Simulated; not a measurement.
# Zn11Se12, r2SCAN: a self-consistent calculation at fixed positions

Program: an electronic-structure code (development build), plane waves with its own PAW datasets. The cell is a crystal's, with a point defect. It was generated, and needn't be a real material.

## Input

Lengths are in Å, energies in eV and positions fractional. Keys for the starting density, mixing and convergence are left out.

```yaml
crystal:
  lattice:
    - [0.0, 5.66110956, 5.66110956]
    - [5.66110956, 0.0, 5.66110956]
    - [8.49166434, 8.49166434, 0.0]
  atoms:
    - { symbol: Zn, position: [0.0, 0.0, 0.333333333] }
    - { symbol: Zn, position: [0.0, 0.0, 0.666666667] }
    - { symbol: Zn, position: [0.0, 0.5, 0.0] }
    - { symbol: Zn, position: [0.0, 0.5, 0.333333333] }
    - { symbol: Zn, position: [0.0, 0.5, 0.666666667] }
    - { symbol: Zn, position: [0.5, 0.0, 0.0] }
    - { symbol: Zn, position: [0.5, 0.0, 0.333333333] }
    - { symbol: Zn, position: [0.5, 0.0, 0.666666667] }
    - { symbol: Zn, position: [0.5, 0.5, 0.0] }
    - { symbol: Zn, position: [0.5, 0.5, 0.333333333] }
    - { symbol: Zn, position: [0.5, 0.5, 0.666666667] }
    - { symbol: Se, position: [0.125, 0.125, 0.083333333], spin: 0.5 }
    - { symbol: Se, position: [0.125, 0.125, 0.416666667] }
    - { symbol: Se, position: [0.125, 0.125, 0.75], spin: 0.5 }
    - { symbol: Se, position: [0.125, 0.625, 0.083333333], spin: 0.5 }
    - { symbol: Se, position: [0.125, 0.625, 0.416666667] }
    - { symbol: Se, position: [0.125, 0.625, 0.75] }
    - { symbol: Se, position: [0.625, 0.125, 0.083333333], spin: 0.5 }
    - { symbol: Se, position: [0.625, 0.125, 0.416666667] }
    - { symbol: Se, position: [0.625, 0.125, 0.75] }
    - { symbol: Se, position: [0.625, 0.625, 0.083333333] }
    - { symbol: Se, position: [0.625, 0.625, 0.416666667] }
    - { symbol: Se, position: [0.625, 0.625, 0.75] }
kpoints:
  mp_grid: { grid: [3, 3, 2], shift: [0.5, 0.5, 0.0] }
magnetization:
  spin_polarized: true
scf:
  occupations: { method: fermi_dirac, width: 0.0877 }
hamiltonian:
  pseudopotentials: { kind: paw }
  xc: r2scan
basis:
  ecutwfc: 500
```

## Result

- Free energy: -102336.6525 eV per cell, -4449.4197 eV per atom (its zero depends on the PAW datasets)
- Energy extrapolated to zero smearing: -102336.5764 eV per cell
- Valence electrons: 324
- k-points at the start of the run: 8
- Spin: collinear

Electrons near each atom are the smooth valence density's integral over a sphere (radii in Å: Zn 1.40, Se 1.40). The spheres may overlap, only waves up to 11 Å⁻¹ are summed, and the values aren't ionic charges. The spin moments are the program's own, from other spheres that don't overlap.

| Atom | Electrons | Spin moment, μB |
|---|---|---|
| Zn 1 | 11.26 | 0.01 |
| Zn 2 | 11.26 | 0.00 |
| Zn 3 | 11.26 | 0.01 |
| Zn 4 | 11.26 | 0.00 |
| Zn 5 | 11.26 | 0.00 |
| Zn 6 | 11.26 | 0.01 |
| Zn 7 | 11.26 | 0.00 |
| Zn 8 | 11.26 | 0.00 |
| Zn 9 | 11.26 | 0.01 |
| Zn 10 | 11.25 | 0.00 |
| Zn 11 | 11.25 | 0.00 |
| Se 12 | 14.96 | 0.21 |
| Se 13 | 15.12 | 0.04 |
| Se 14 | 14.99 | 0.11 |
| Se 15 | 14.97 | 0.19 |
| Se 16 | 15.14 | 0.01 |
| Se 17 | 15.15 | 0.00 |
| Se 18 | 14.97 | 0.19 |
| Se 19 | 15.14 | 0.01 |
| Se 20 | 15.15 | 0.00 |
| Se 21 | 15.14 | 0.01 |
| Se 22 | 15.15 | 0.00 |
| Se 23 | 15.16 | 0.00 |

Long-wave Fourier components of the smooth valence density, as its integral over the cell times exp(-iG·r), in electrons:

| h k l | d, Å | Re | Im |
|---|---|---|---|
| 0 0 1 | 9.805 | -11.4 | 0.03 |
| 1 1 1 | 6.933 | -10.9 | 0.03 |
| 1 0 1 | 6.537 | -10.8 | 0.02 |
| 0 1 0 | 6.537 | -10.8 | -0.04 |
| 0 1 1 | 6.537 | -10.8 | 0.02 |
| 1 0 0 | 6.537 | -10.8 | -0.04 |
| 1 1 2 | 5.661 | -10.5 | 0.06 |
| 1 1 0 | 5.661 | -10.6 | -0.02 |
| 0 0 2 | 4.903 | -10.2 | -0.04 |
| 0 1 2 | 4.756 | -10.1 | 0.03 |
| 0 1 -1 | 4.756 | -10.1 | -0.03 |
| 1 0 2 | 4.756 | -10.1 | 0.03 |
| 1 0 -1 | 4.756 | -10.1 | -0.03 |
| 1 1 3 | 4.003 | -9.49 | 0.01 |

This state isn't known to be the ground state.
